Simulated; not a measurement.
# Sc2F6, a composed functional: a self-consistent calculation at fixed positions

Program: an electronic-structure code (development build), plane waves with its own PAW datasets. The cell is strained, with displaced atoms. It was generated, and needn't be a real material.

## Input

Lengths are in Å, energies in eV and positions fractional. Keys for the starting density, mixing and convergence are left out.

```yaml
crystal:
  lattice:
    - [5.134028, -0.036951, -0.017179]
    - [-2.599014, 4.626695, 0.05327]
    - [-2.593087, 1.600815, 4.705845]
  atoms:
    - { symbol: Sc, position: [0.010465, 0.007371, 0.980497] }
    - { symbol: Sc, position: [0.495937, 0.489803, 0.506252] }
    - { symbol: F, position: [0.8429, 0.356379, 0.742083] }
    - { symbol: F, position: [0.646409, 0.75367, 0.735699] }
    - { symbol: F, position: [0.245846, 0.139652, 0.753748] }
    - { symbol: F, position: [0.13846, 0.658571, 0.243963] }
    - { symbol: F, position: [0.351415, 0.213883, 0.262156] }
    - { symbol: F, position: [0.725081, 0.85222, 0.233828] }
kpoints:
  mp_grid: { grid: [4, 4, 4], shift: [0.0, 0.5, 0.0] }
magnetization:
  spin_polarized: false
scf:
  occupations: { method: fermi_dirac }
  lower_state_search: "off"
hamiltonian:
  pseudopotentials: { kind: paw }
  xc: { exchange: r2scan, correlation: pbe }
basis:
  ecutwfc: 500
```

## Result

- Free energy: -9155.7711 eV per cell, -1144.4714 eV per atom (its zero depends on the PAW datasets)
- Energy extrapolated to zero smearing: -9155.7711 eV per cell
- Valence electrons: 64
- k-points at the start of the run: 32
- Spin: not polarised

Electrons near each atom are the smooth valence density's integral over a sphere (radii in Å: Sc 1.40, F 0.96). The spheres may overlap, only waves up to 11 Å⁻¹ are summed, and the values aren't ionic charges.

| Atom | Electrons |
|---|---|
| Sc 1 | 10.50 |
| Sc 2 | 10.26 |
| F 3 | 6.83 |
| F 4 | 6.81 |
| F 5 | 6.87 |
| F 6 | 6.82 |
| F 7 | 6.79 |
| F 8 | 6.79 |

Long-wave Fourier components of the smooth valence density, as its integral over the cell times exp(-iG·r), in electrons:

| h k l | d, Å | Re | Im |
|---|---|---|---|
| 0 0 1 | 4.682 | -0.38 | 1.23 |
| 0 1 0 | 4.353 | 2.09 | -0.09 |
| 1 -1 -1 | 4.314 | 0.41 | -2.09 |
| 1 0 0 | 4.254 | -0.88 | -0.34 |
| 0 1 1 | 3.887 | 22.6 | -0.01 |
| 1 -1 0 | 3.770 | 20.1 | -1.94 |
| 1 0 -1 | 3.757 | 22.2 | -1.39 |
| 1 -1 -2 | 2.792 | 4.68 | -0.06 |
| 0 1 -1 | 2.767 | 5.37 | 1.49 |
| 1 0 1 | 2.764 | 5.63 | 0.62 |
| 1 -2 -1 | 2.652 | -1.84 | -0.37 |
| 1 1 0 | 2.620 | -3.02 | -2.06 |
| 2 -1 -1 | 2.567 | -2.07 | -3.07 |
| 0 1 2 | 2.419 | 0.85 | 0.89 |

This state isn't known to be the ground state.
